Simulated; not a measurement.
# Sr2Cu2O4, PBE +U: a self-consistent calculation at fixed positions

Program: an electronic-structure code (development build), plane waves with its own PAW datasets. The cell matches entry 2002258 of the Crystallography Open Database, at 1.003 times its volume per atom.

## Input

Lengths are in Å, energies in eV and positions fractional. Keys for the starting density, mixing and convergence are left out.

```yaml
crystal:
  lattice:
    - [1.78415096, 8.17056062, 0.0]
    - [1.78415096, -8.17056062, 0.0]
    - [0.0, 0.0, -3.92463165]
  atoms:
    - { symbol: Sr, position: [0.3314, 0.6686, 0.75] }
    - { symbol: Sr, position: [0.6686, 0.3314, 0.25] }
    - { symbol: Cu, position: [0.061, 0.939, 0.75], spin: 1.0 }
    - { symbol: Cu, position: [0.939, 0.061, 0.25], spin: -1.0 }
    - { symbol: O, position: [0.945, 0.055, 0.75] }
    - { symbol: O, position: [0.055, 0.945, 0.25] }
    - { symbol: O, position: [0.178, 0.822, 0.75] }
    - { symbol: O, position: [0.822, 0.178, 0.25] }
kpoints:
  mp_grid: { grid: [5, 5, 5], shift: [0.0, 0.0, 0.5] }
magnetization:
  spin_polarized: true
scf:
  occupations: { method: methfessel_paxton, width: 0.1279 }
hamiltonian:
  pseudopotentials: { kind: paw }
  xc: pbe
  hubbard: { projectors: atomic, sites: [{ species: Cu, l: d, u_eff: 5.09 }] }
basis:
  ecutwfc: 420
```

## Result

- Free energy: -22610.5912 eV per cell, -2826.3239 eV per atom (its zero depends on the PAW datasets)
- Valence electrons: 82
- Spin: collinear
- Total spin moment of the cell: about 0.4 μB

Electrons near each atom are the smooth valence density's integral over a sphere (radii in Å: Sr 1.40, Cu 1.40, O 0.95). The spheres may overlap, only waves up to 11 Å⁻¹ are summed, and the values aren't ionic charges. The spin moments are the program's own, from other spheres that don't overlap.

| Atom | Electrons | Spin moment, μB |
|---|---|---|
| Sr 1 | 8.12 | 0.00 |
| Sr 2 | 8.12 | 0.00 |
| Cu 3 | 19.26 | 0.13 |
| Cu 4 | 19.26 | 0.13 |
| O 5 | 5.64 | 0.05 |
| O 6 | 5.64 | 0.05 |
| O 7 | 5.64 | 0.02 |
| O 8 | 5.64 | 0.02 |

Long-wave Fourier components of the smooth valence density, as its integral over the cell times exp(-iG·r), in electrons:

| h k l | d, Å | Re | Im |
|---|---|---|---|
| 1 -1 0 | 8.171 | 18.8 | 0.00 |
| 2 -2 0 | 4.085 | -5.10 | 0.00 |
| 1 -1 1 | 3.538 | 13.5 | 0.00 |
| 1 -1 -1 | 3.538 | -13.5 | 0.00 |
| 0 1 0 | 3.486 | 36.6 | 0.00 |
| 1 0 0 | 3.486 | 36.6 | 0.00 |
| 1 -2 0 | 2.985 | 16.7 | 0.00 |
| 2 -1 0 | 2.985 | 16.7 | 0.00 |
| 2 -2 1 | 2.830 | 18.9 | 0.00 |
| 2 -2 -1 | 2.830 | -18.9 | 0.00 |
| 3 -3 0 | 2.724 | -6.52 | 0.00 |
| 0 1 1 | 2.606 | -21.5 | 0.00 |
| 0 1 -1 | 2.606 | 21.5 | 0.00 |
| 1 0 1 | 2.606 | 21.5 | 0.00 |

This state isn't known to be the ground state.
